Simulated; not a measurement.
# O2TeMo2, PBE with spin-orbit coupling: a self-consistent calculation at fixed positions

Program: an electronic-structure code (development build), plane waves with its own PAW datasets. The cell is a known structure type with other elements put in, at an estimated volume. It was generated, and needn't be a real material.

## Input

Lengths are in Å, energies in eV and positions fractional. Keys for the starting density, mixing and convergence are left out.

```yaml
crystal:
  lattice:
    - [0.0, 3.544167, 0.0]
    - [3.544167, 0.0, 0.0]
    - [1.772083, 1.772083, -5.605187]
  atoms:
    - { symbol: O, position: [0.25, 0.75, 0.5] }
    - { symbol: O, position: [0.75, 0.25, 0.5] }
    - { symbol: Te, position: [0.0, 0.0, 0.0] }
    - { symbol: Mo, position: [0.33933, 0.33933, 0.32134], spin: 2, spin_axis: [0.28862, 0.28862, -0.91291] }
    - { symbol: Mo, position: [0.66067, 0.66067, 0.67866], spin: -2, spin_axis: [0.28862, 0.28862, -0.91291] }
kpoints:
  mp_grid: { grid: [5, 5, 3], shift: [0.5, 0.5, 0.5] }
magnetization:
  noncollinear: true
  spin_orbit: true
scf:
  occupations: { method: fermi_dirac }
hamiltonian:
  pseudopotentials: { kind: paw_fr }
  xc: pbe
basis:
  ecutwfc: 420
```

## Result

- Free energy: -18029.3096 eV per cell, -3605.8619 eV per atom (its zero depends on the PAW datasets)
- Energy extrapolated to zero smearing: -18029.2192 eV per cell
- Valence electrons: 56
- k-points at the start of the run: 40
- Spin: spinor wavefunctions, with every site's spin moment under 0.01 μB

Electrons near each atom are the smooth valence density's integral over a sphere (radii in Å: O 0.95, Te 1.40, Mo 1.40). The spheres may overlap, only waves up to 11 Å⁻¹ are summed, and the values aren't ionic charges.

| Atom | Electrons |
|---|---|
| O 1 | 5.84 |
| O 2 | 5.84 |
| Te 3 | 14.18 |
| Mo 4 | 12.95 |
| Mo 5 | 12.95 |

Long-wave Fourier components of the smooth valence density, as its integral over the cell times exp(-iG·r), in electrons:

| h k l | d, Å | Re | Im |
|---|---|---|---|
| 0 0 1 | 5.605 | -7.46 | 0.00 |
| 0 1 0 | 3.379 | 1.16 | 0.00 |
| 1 0 0 | 3.379 | 1.16 | 0.00 |
| 0 1 1 | 3.379 | 1.16 | 0.00 |
| 1 0 1 | 3.379 | 1.16 | 0.00 |
| 0 0 2 | 2.803 | 8.38 | 0.00 |
| 0 1 -1 | 2.571 | 20.8 | 0.00 |
| 1 0 -1 | 2.571 | 20.8 | 0.00 |
| 0 1 2 | 2.571 | 20.8 | 0.00 |
| 1 0 2 | 2.571 | 20.8 | 0.00 |
| 1 -1 0 | 2.506 | 12.8 | 0.00 |
| 1 1 1 | 2.506 | 12.8 | 0.00 |
| 1 1 0 | 2.288 | 9.39 | 0.00 |
| 1 -1 1 | 2.288 | 9.39 | 0.00 |

This state isn't known to be the ground state.
